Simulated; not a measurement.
# AuS2, a composed functional: a self-consistent calculation at fixed positions

Program: an electronic-structure code (development build), plane waves with its own PAW datasets. The cell is a known structure type with other elements put in, then strained and with its atoms displaced. It was generated, and needn't be a real material.

## Input

Lengths are in Å, energies in eV and positions fractional. Keys for the starting density, mixing and convergence are left out.

```yaml
crystal:
  lattice:
    - [3.551866, -0.005703, 0.016808]
    - [-1.780872, 3.114879, -0.021544]
    - [0.022847, -0.020625, 4.8325]
  atoms:
    - { symbol: Au, position: [0.999712, 0.009293, 0.012498] }
    - { symbol: S, position: [0.367323, 0.691258, 0.256601] }
    - { symbol: S, position: [0.645183, 0.312863, 0.751392] }
kpoints:
  mp_grid: { grid: [4, 4, 2], shift: [0, 0, 0] }
magnetization:
  spin_polarized: false
scf:
  occupations: { method: fermi_dirac }
hamiltonian:
  pseudopotentials: { kind: paw }
  xc:
    exchange: pbe
    correlation: pbe
    exx: { coeff: 0.428, omega: 0.244 }
basis:
  ecutwfc: 420
```

## Result

The hybrid ran on the mesh above. Its free energy and density were then corrected to a 6×6×4 mesh, by adding the change that a PBE run showed between the two meshes.

- Free energy: -14958.2340 eV per cell, -4986.0780 eV per atom (its zero depends on the PAW datasets)
- Valence electrons: 31
- k-points at the start of the run: 20
- Spin: not polarised

Electrons near each atom are the smooth valence density's integral over a sphere (radii in Å: Au 1.40, S 1.32). The spheres may overlap, only waves up to 11 Å⁻¹ are summed, and the values aren't ionic charges.

| Atom | Electrons |
|---|---|
| Au 1 | 18.28 |
| S 2 | 5.44 |
| S 3 | 5.36 |

Long-wave Fourier components of the smooth valence density, as its integral over the cell times exp(-iG·r), in electrons:

| h k l | d, Å | Re | Im |
|---|---|---|---|
| 0 0 1 | 4.832 | 15.2 | -1.20 |
| 0 1 0 | 3.112 | 9.95 | -0.66 |
| 1 -1 0 | 3.089 | 9.37 | 0.78 |
| 1 0 0 | 3.081 | 8.46 | 0.15 |
| 0 1 -1 | 2.627 | 6.60 | 0.15 |
| 1 -1 1 | 2.617 | 13.6 | -0.37 |
| 0 1 1 | 2.606 | 13.6 | -1.52 |
| 1 0 1 | 2.602 | 7.17 | -0.58 |
| 1 0 -1 | 2.593 | 13.1 | 0.78 |
| 1 -1 -1 | 2.588 | 6.64 | 1.41 |
| 0 0 2 | 2.416 | 6.08 | -1.30 |
| 0 1 -2 | 1.916 | 6.96 | 0.67 |
| 1 -1 2 | 1.915 | 7.03 | -0.65 |
| 1 0 2 | 1.905 | 7.11 | -1.07 |

This state isn't known to be the ground state.
